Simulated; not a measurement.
# Sm3NIn, PBE +U: a self-consistent calculation at fixed positions

Program: an electronic-structure code (development build), plane waves with its own PAW datasets. The cell is strained, with displaced atoms. It was generated, and needn't be a real material.

## Input

Lengths are in Å, energies in eV and positions fractional. Keys for the starting density, mixing and convergence are left out.

```yaml
crystal:
  lattice:
    - [4.993547, -0.041836, 0.04032]
    - [-0.041836, 5.067958, -0.042134]
    - [0.04032, -0.042134, 4.963095]
  atoms:
    - { symbol: Sm, position: [0.499107, 0.497101, 0.999842], spin: 5.0 }
    - { symbol: Sm, position: [0.002258, 0.511206, 0.513537], spin: 5.0 }
    - { symbol: Sm, position: [0.490944, 0.994562, 0.505286], spin: 5.0 }
    - { symbol: "N", position: [0.508233, 0.501051, 0.497035] }
    - { symbol: In, position: [0.997062, 0.014739, 0.998013] }
kpoints:
  mp_grid: { grid: [4, 4, 4], shift: [0.0, 0.0, 0.5] }
magnetization:
  spin_polarized: true
scf:
  occupations: { method: fermi_dirac }
hamiltonian:
  pseudopotentials: { kind: paw }
  xc: pbe
  hubbard:
    projectors: all-electron-ortho-atomic
    sites: [{ species: Sm, l: f, u_eff: 6.87 }]
basis:
  ecutwfc: 420
```

## Result

- Free energy: -30716.0168 eV per cell, -6143.2034 eV per atom (its zero depends on the PAW datasets)
- Energy extrapolated to zero smearing: -30715.9432 eV per cell
- Valence electrons: 66
- k-points at the start of the run: 32
- Spin: collinear
- Total spin moment of the cell: about 18.7 μB

Electrons near each atom are the smooth valence density's integral over a sphere (radii in Å: Sm 1.40, N 1.02, In 1.40). The spheres may overlap, only waves up to 11 Å⁻¹ are summed, and the values aren't ionic charges. The spin moments are the program's own, from other spheres that don't overlap.

| Atom | Electrons | Spin moment, μB |
|---|---|---|
| Sm 1 | 13.93 | 5.69 |
| Sm 2 | 13.92 | 5.70 |
| Sm 3 | 13.91 | 5.73 |
| N 4 | 4.79 | -0.31 |
| In 5 | 11.49 | 0.21 |

Long-wave Fourier components of the smooth valence density, as the integral over the cell of the density times exp(-iG·r), in electrons:

| h k l | d, Å | Re | Im |
|---|---|---|---|
| 0 1 0 | 5.067 | -6.61 | 0.13 |
| 1 0 0 | 4.993 | -6.53 | -0.52 |
| 0 0 1 | 4.962 | -6.46 | 1.52 |
| 1 -1 0 | 3.586 | 2.45 | -0.15 |
| 0 1 -1 | 3.575 | 2.47 | -1.73 |
| 1 0 1 | 3.548 | 2.54 | 1.32 |
| 1 1 0 | 3.527 | 2.52 | -0.70 |
| 0 1 1 | 3.516 | 2.33 | -2.40 |
| 1 0 -1 | 3.492 | 2.45 | -0.09 |
| 1 -1 1 | 2.939 | 29.9 | 0.56 |
| 1 1 -1 | 2.875 | 29.3 | 0.88 |
| 1 -1 -1 | 2.875 | 29.2 | 2.48 |
| 1 1 1 | 2.875 | 29.2 | -1.04 |
| 0 2 0 | 2.534 | 31.4 | -1.49 |

This state isn't known to be the ground state. An open f shell has many self-consistent states, and a run often ends in a higher one.
